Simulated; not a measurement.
# Ta4O10, a composed functional: a self-consistent calculation at fixed positions

Program: an electronic-structure code (development build), plane waves with its own PAW datasets. The cell matches entry 2102123 of the Crystallography Open Database, at 1.000 times its volume per atom.

## Input

Lengths are in Å, energies in eV and positions fractional. Keys for the starting density, mixing and convergence are left out.

```yaml
crystal:
  lattice:
    - [6.39265, 2.42685, 0.0]
    - [6.39265, -2.42685, 0.0]
    - [1.36195, 0.0, -5.35719]
  atoms:
    - { symbol: Ta, position: [0.3865, 0.8925, 0.7377] }
    - { symbol: Ta, position: [0.1075, 0.6135, 0.7623] }
    - { symbol: Ta, position: [0.6135, 0.1075, 0.2623] }
    - { symbol: Ta, position: [0.8925, 0.3865, 0.2377] }
    - { symbol: O, position: [0.102, 0.898, 0.75] }
    - { symbol: O, position: [0.898, 0.102, 0.25] }
    - { symbol: O, position: [0.44, 0.338, 0.01] }
    - { symbol: O, position: [0.662, 0.56, 0.49] }
    - { symbol: O, position: [0.56, 0.662, 0.99] }
    - { symbol: O, position: [0.338, 0.44, 0.51] }
    - { symbol: O, position: [0.73, 0.868, 0.645] }
    - { symbol: O, position: [0.132, 0.27, 0.855] }
    - { symbol: O, position: [0.27, 0.132, 0.355] }
    - { symbol: O, position: [0.868, 0.73, 0.145] }
kpoints:
  mp_grid: { grid: [4, 4, 4], shift: [0.5, 0.5, 0.5] }
magnetization:
  spin_polarized: false
scf:
  occupations: { method: fermi_dirac, width: 0.0757 }
  lower_state_search: "off"
hamiltonian:
  pseudopotentials: { kind: paw }
  xc: { exchange: { slater: 0.34, rpbe: 0.66 }, correlation: lyp }
basis:
  ecutwfc: 420
```

## Result

- Free energy: -44896.5836 eV per cell, -3206.8988 eV per atom (its zero depends on the PAW datasets)
- Energy extrapolated to zero smearing: -44896.5836 eV per cell
- Valence electrons: 112
- k-points at the start of the run: 20
- Spin: not polarised

Electrons near each atom are the smooth valence density's integral over a sphere (radii in Å: Ta 1.40, O 0.95). The spheres may overlap, only waves up to 11 Å⁻¹ are summed, and the values aren't ionic charges.

| Atom | Electrons |
|---|---|
| Ta 1 | 12.47 |
| Ta 2 | 12.47 |
| Ta 3 | 12.47 |
| Ta 4 | 12.47 |
| O 5 | 5.83 |
| O 6 | 5.83 |
| O 7 | 5.96 |
| O 8 | 5.96 |
| O 9 | 5.96 |
| O 10 | 5.96 |
| O 11 | 5.81 |
| O 12 | 5.81 |
| O 13 | 5.81 |
| O 14 | 5.81 |

Long-wave Fourier components of the smooth valence density, as its integral over the cell times exp(-iG·r), in electrons:

| h k l | d, Å | Re | Im |
|---|---|---|---|
| 1 1 0 | 6.196 | -10.8 | 0.00 |
| 0 1 0 | 4.519 | -0.61 | 0.00 |
| 1 0 0 | 4.519 | -0.61 | 0.00 |
| 0 1 1 | 3.618 | -26.4 | 0.00 |
| 1 0 1 | 3.618 | 26.4 | 0.00 |
| 0 1 -1 | 3.311 | 19.8 | 0.00 |
| 1 0 -1 | 3.311 | -19.8 | 0.00 |
| 1 2 0 | 3.146 | 2.28 | 0.00 |
| 2 1 0 | 3.146 | 2.28 | 0.00 |
| 2 2 0 | 3.098 | -26.7 | 0.00 |
| 1 2 1 | 2.966 | 18.8 | 0.00 |
| 2 1 1 | 2.966 | -18.8 | 0.00 |
| 1 1 2 | 2.714 | 10.3 | 0.00 |
| 0 0 2 | 2.679 | -18.3 | 0.00 |

This state isn't known to be the ground state.
